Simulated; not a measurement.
# Ba3P3Na3, a composed functional: a self-consistent calculation at fixed positions

Program: an electronic-structure code (development build), plane waves with its own PAW datasets. The cell is strained, with displaced atoms. It was generated, and needn't be a real material.

## Input

Lengths are in Å, energies in eV and positions fractional. Keys for the starting density, mixing and convergence are left out.

```yaml
crystal:
  lattice:
    - [4.078922, 7.022241, 0.004401]
    - [-4.043667, 7.001886, 0.032051]
    - [-0.016283, 0.012394, 4.746551]
  atoms:
    - { symbol: Ba, position: [0.57247, 0.437636, 0.501539] }
    - { symbol: Ba, position: [0.421747, 0.007304, 0.510349] }
    - { symbol: Ba, position: [0.98945, 0.586432, 0.501405] }
    - { symbol: P, position: [0.34267, 0.337382, 0.98087] }
    - { symbol: P, position: [0.676762, 0.660274, 0.995518] }
    - { symbol: Na, position: [0.240466, 0.768634, 0.992445] }
    - { symbol: Na, position: [0.768727, 0.007865, 0.979369] }
    - { symbol: Na, position: [0.999552, 0.240262, 0.961159] }
    - { symbol: P, position: [0.996951, 0.009658, 0.496328] }
kpoints:
  mp_grid: { grid: [3, 3, 4], shift: [0.0, 0.0, 0.0] }
magnetization:
  spin_polarized: false
scf:
  occupations: { method: cold, width: 0.0705 }
  lower_state_search: "off"
hamiltonian:
  pseudopotentials: { kind: paw }
  xc: { exchange: r2scan, correlation: pbe }
basis:
  ecutwfc: 500
```

## Result

- Free energy: -24644.2787 eV per cell, -2738.2532 eV per atom (its zero depends on the PAW datasets)
- Energy extrapolated to zero smearing: -24644.2787 eV per cell
- Valence electrons: 72
- k-points at the start of the run: 19
- Spin: not polarised

Electrons near each atom are the smooth valence density's integral over a sphere (radii in Å: Ba 1.40, P 1.39, Na 1.40). The spheres may overlap, only waves up to 11 Å⁻¹ are summed, and the values aren't ionic charges.

| Atom | Electrons |
|---|---|
| Ba 1 | 7.36 |
| Ba 2 | 7.35 |
| Ba 3 | 7.35 |
| P 4 | 4.36 |
| P 5 | 4.38 |
| Na 6 | 8.26 |
| Na 7 | 8.27 |
| Na 8 | 8.28 |
| P 9 | 4.32 |

Long-wave Fourier components of the smooth valence density, as the integral over the cell of the density times exp(-iG·r), in electrons:

| h k l | d, Å | Re | Im |
|---|---|---|---|
| 1 0 0 | 7.044 | 3.61 | 0.61 |
| 0 1 0 | 7.013 | 3.32 | -0.08 |
| 1 1 0 | 7.012 | 4.18 | -0.80 |
| 0 0 1 | 4.746 | 8.17 | 4.20 |
| 1 -1 0 | 4.061 | -2.18 | 3.59 |
| 2 1 0 | 4.060 | -3.37 | -4.51 |
| 1 2 0 | 4.043 | -2.06 | 4.73 |
| 0 1 1 | 3.946 | 8.04 | 0.57 |
| 1 0 -1 | 3.942 | 6.58 | -1.39 |
| 1 1 1 | 3.940 | 7.80 | 0.15 |
| 1 0 1 | 3.930 | 6.11 | 1.21 |
| 1 1 -1 | 3.921 | 6.40 | 0.02 |
| 0 1 -1 | 3.915 | 4.64 | -1.49 |
| 2 0 0 | 3.522 | 2.72 | 1.99 |

This state isn't known to be the ground state.
